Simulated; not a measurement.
# O6Ge2Cu2, PBE +U: a self-consistent calculation at fixed positions

Program: an electronic-structure code (development build), plane waves with its own PAW datasets. The cell is strained, with displaced atoms. It was generated, and needn't be a real material.

## Input

Lengths are in Å, energies in eV and positions fractional. Keys for the starting density, mixing and convergence are left out.

```yaml
crystal:
  lattice:
    - [4.719582, -0.019764, 0.020317]
    - [-0.034819, 8.268899, 0.034382]
    - [0.012458, 0.011967, 2.906229]
  atoms:
    - { symbol: O, position: [0.308845, 0.074284, 0.507333] }
    - { symbol: O, position: [0.732609, 0.913052, 0.560535] }
    - { symbol: O, position: [0.316368, 0.423211, 0.452911] }
    - { symbol: O, position: [0.732744, 0.570841, 0.500836] }
    - { symbol: Ge, position: [0.068679, 0.230737, 0.491899] }
    - { symbol: Ge, position: [0.922736, 0.769593, 0.472663] }
    - { symbol: O, position: [0.855525, 0.257527, 0.008779] }
    - { symbol: O, position: [0.130274, 0.757243, 0.970307] }
    - { symbol: Cu, position: [0.544208, 0.999239, 0.028586] }
    - { symbol: Cu, position: [0.457739, 0.508283, 0.039519] }
kpoints:
  mp_grid: { grid: [4, 2, 6], shift: [0.5, 0.5, 0.0] }
magnetization:
  spin_polarized: true
scf:
  occupations: { method: fermi_dirac }
hamiltonian:
  pseudopotentials: { kind: paw }
  xc: pbe
  hubbard:
    projectors: all-electron-ortho-atomic
    sites: [{ species: Cu, l: d, u: 6.43, j: 0.7 }]
basis:
  ecutwfc: 420
```

## Result

- Free energy: -25235.1970 eV per cell, -2523.5197 eV per atom (its zero depends on the PAW datasets)
- Energy extrapolated to zero smearing: -25235.1760 eV per cell
- Valence electrons: 102
- k-points at the start of the run: 24
- Spin: collinear
- Total spin moment of the cell: about 0.0 μB

Electrons near each atom are the smooth valence density's integral over a sphere (radii in Å: O 0.95, Ge 1.40, Cu 1.40). The spheres may overlap, only waves up to 11 Å⁻¹ are summed, and the values aren't ionic charges. The spin moments are the program's own, from other spheres that don't overlap.

| Atom | Electrons | Spin moment, μB |
|---|---|---|
| O 1 | 5.80 | -0.09 |
| O 2 | 6.10 | -0.08 |
| O 3 | 5.96 | 0.06 |
| O 4 | 5.66 | 0.10 |
| Ge 5 | 14.49 | 0.00 |
| Ge 6 | 15.79 | 0.00 |
| O 7 | 5.76 | 0.00 |
| O 8 | 5.83 | 0.00 |
| Cu 9 | 19.48 | -0.58 |
| Cu 10 | 20.16 | 0.52 |

Long-wave Fourier components of the smooth valence density, as the integral over the cell of the density times exp(-iG·r), in electrons:

| h k l | d, Å | Re | Im |
|---|---|---|---|
| 0 1 0 | 8.268 | 2.84 | 1.27 |
| 1 0 0 | 4.719 | -9.91 | 1.81 |
| 0 2 0 | 4.134 | 12.4 | 0.17 |
| 1 -1 0 | 4.114 | 13.4 | 7.39 |
| 1 1 0 | 4.084 | -8.24 | 8.48 |
| 1 -2 0 | 3.123 | -50.4 | -2.07 |
| 1 2 0 | 3.097 | -56.3 | 1.14 |
| 0 0 1 | 2.906 | 0.99 | -6.96 |
| 0 3 0 | 2.756 | -7.37 | 2.35 |
| 0 1 1 | 2.749 | -2.81 | 4.10 |
| 0 1 -1 | 2.735 | -0.61 | -2.58 |
| 1 0 1 | 2.484 | -32.5 | 3.97 |
| 1 0 -1 | 2.465 | -29.7 | -4.63 |
| 1 -3 0 | 2.389 | 6.88 | 6.30 |

This state isn't known to be the ground state.
